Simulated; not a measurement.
# BeSe, PBEsol with spin-orbit coupling: a self-consistent calculation at fixed positions

Program: an electronic-structure code (development build), plane waves with its own PAW datasets. The cell is a known structure type with other elements put in, at an estimated volume. It was generated, and needn't be a real material.

## Input

Lengths are in Å, energies in eV and positions fractional. Keys for the starting density, mixing and convergence are left out.

```yaml
crystal:
  lattice:
    - [0.0, 2.538696, 2.538696]
    - [2.538696, 0.0, 2.538696]
    - [2.538696, 2.538696, 0.0]
  atoms:
    - { symbol: Be, position: [0.0, 0.0, 0.0] }
    - { symbol: Se, position: [0.25, 0.25, 0.25] }
kpoints:
  mp_grid: { grid: [6, 6, 6], shift: [0.0, 0.0, 0.0] }
magnetization:
  noncollinear: true
  spin_orbit: true
scf:
  occupations: { method: fermi_dirac }
hamiltonian:
  pseudopotentials: { kind: paw_fr }
  xc: pbesol
basis:
  ecutwfc: 420
```

## Result

- Free energy: -5516.3051 eV per cell, -2758.1525 eV per atom (its zero depends on the PAW datasets)
- Energy extrapolated to zero smearing: -5516.3051 eV per cell
- Valence electrons: 18
- k-points at the start of the run: 16
- Spin: spinor wavefunctions, with every site's spin moment under 0.01 μB

Electrons near each atom are the smooth valence density's integral over a sphere (radii in Å: Be 1.31, Se 1.40). The spheres may overlap, only waves up to 11 Å⁻¹ are summed, and the values aren't ionic charges.

| Atom | Electrons |
|---|---|
| Be 1 | 2.26 |
| Se 2 | 15.30 |

Long-wave Fourier components of the smooth valence density, as its integral over the cell times exp(-iG·r), in electrons:

| h k l | d, Å | Re | Im |
|---|---|---|---|
| 0 0 1 | 2.931 | 0.53 | -10.8 |
| 0 1 0 | 2.931 | 0.53 | -10.8 |
| 1 0 0 | 2.931 | 0.53 | -10.8 |
| 1 1 1 | 2.931 | 0.53 | 10.8 |
| 0 1 1 | 2.539 | -9.36 | 0.00 |
| 1 0 1 | 2.539 | -9.36 | 0.00 |
| 1 1 0 | 2.539 | -9.36 | 0.00 |
| 0 1 -1 | 1.795 | 6.92 | 0.00 |
| 1 0 -1 | 1.795 | 6.92 | 0.00 |
| 1 1 2 | 1.795 | 6.92 | 0.00 |
| 1 2 1 | 1.795 | 6.92 | 0.00 |
| 1 -1 0 | 1.795 | 6.92 | 0.00 |
| 2 1 1 | 1.795 | 6.92 | 0.00 |
| 0 1 2 | 1.531 | -0.11 | 5.71 |

This state isn't known to be the ground state.
